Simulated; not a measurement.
# P8Sr6, r2SCAN: a self-consistent calculation at fixed positions

Program: an electronic-structure code (development build), plane waves with its own PAW datasets. The cell is a known structure type with other elements put in, at an estimated volume. It was generated, and needn't be a real material.

## Input

Lengths are in Å, energies in eV and positions fractional. Keys for the starting density, mixing and convergence are left out.

```yaml
crystal:
  lattice:
    - [-7.188036, 0.0, 2.976663]
    - [0.0, 0.0, 5.953326]
    - [0.0, 8.826411, 2.976663]
  atoms:
    - { symbol: P, position: [0.3066, 0.4442, 0.8478] }
    - { symbol: P, position: [0.6934, 0.5986, 0.1522] }
    - { symbol: P, position: [0.1934, 0.0008, 0.3478] }
    - { symbol: P, position: [0.8066, 0.542, 0.6522] }
    - { symbol: P, position: [0.8436, 0.8223, 0.0048] }
    - { symbol: P, position: [0.1564, 0.6707, 0.9952] }
    - { symbol: P, position: [0.6564, 0.9159, 0.5048] }
    - { symbol: P, position: [0.3436, 0.0771, 0.4952] }
    - { symbol: Sr, position: [0.50936, 0.16984, 0.16252] }
    - { symbol: Sr, position: [0.49064, 0.84172, 0.83748] }
    - { symbol: Sr, position: [0.99064, 0.9292, 0.66252] }
    - { symbol: Sr, position: [0.00936, 0.58236, 0.33748] }
    - { symbol: Sr, position: [0.0, 0.25, 0.0] }
    - { symbol: Sr, position: [0.5, 0.5, 0.5] }
kpoints:
  mp_grid: { grid: [3, 4, 2], shift: [0.5, 0.0, 0.5] }
magnetization:
  spin_polarized: false
scf:
  occupations: { method: fermi_dirac }
  lower_state_search: "off"
hamiltonian:
  pseudopotentials: { kind: paw }
  xc: r2scan
basis:
  ecutwfc: 500
```

## Result

- Free energy: -27419.8166 eV per cell, -1958.5583 eV per atom (its zero depends on the PAW datasets)
- Energy extrapolated to zero smearing: -27419.8159 eV per cell
- Valence electrons: 100
- k-points at the start of the run: 12
- Spin: not polarised

Electrons near each atom are the smooth valence density's integral over a sphere (radii in Å: P 1.39, Sr 1.40). The spheres may overlap, only waves up to 11 Å⁻¹ are summed, and the values aren't ionic charges.

| Atom | Electrons |
|---|---|
| P 1 | 4.64 |
| P 2 | 4.64 |
| P 3 | 4.64 |
| P 4 | 4.64 |
| P 5 | 4.79 |
| P 6 | 4.79 |
| P 7 | 4.79 |
| P 8 | 4.79 |
| Sr 9 | 8.02 |
| Sr 10 | 8.02 |
| Sr 11 | 8.02 |
| Sr 12 | 8.02 |
| Sr 13 | 8.03 |
| Sr 14 | 8.03 |

Long-wave Fourier components of the smooth valence density, as its integral over the cell times exp(-iG·r), in electrons:

| h k l | d, Å | Re | Im |
|---|---|---|---|
| 1 0 1 | 5.574 | 4.54 | 0.00 |
| 1 0 -1 | 5.574 | 4.54 | 0.00 |
| 0 1 0 | 5.251 | 0.21 | 7.65 |
| 0 1 1 | 5.251 | -7.65 | 0.21 |
| 1 1 0 | 5.251 | -7.65 | 0.21 |
| 1 1 1 | 5.251 | 0.21 | 7.65 |
| 0 0 2 | 4.413 | 9.49 | 0.00 |
| 0 1 2 | 4.018 | -8.60 | -8.33 |
| 0 1 -1 | 4.018 | 8.33 | -8.60 |
| 1 1 2 | 4.018 | 8.33 | -8.60 |
| 1 1 -1 | 4.018 | -8.60 | -8.33 |
| 1 0 2 | 3.761 | 11.2 | 0.00 |
| 1 0 -2 | 3.761 | -11.2 | 0.00 |
| 1 -1 0 | 3.652 | 3.43 | -4.20 |

This state isn't known to be the ground state.
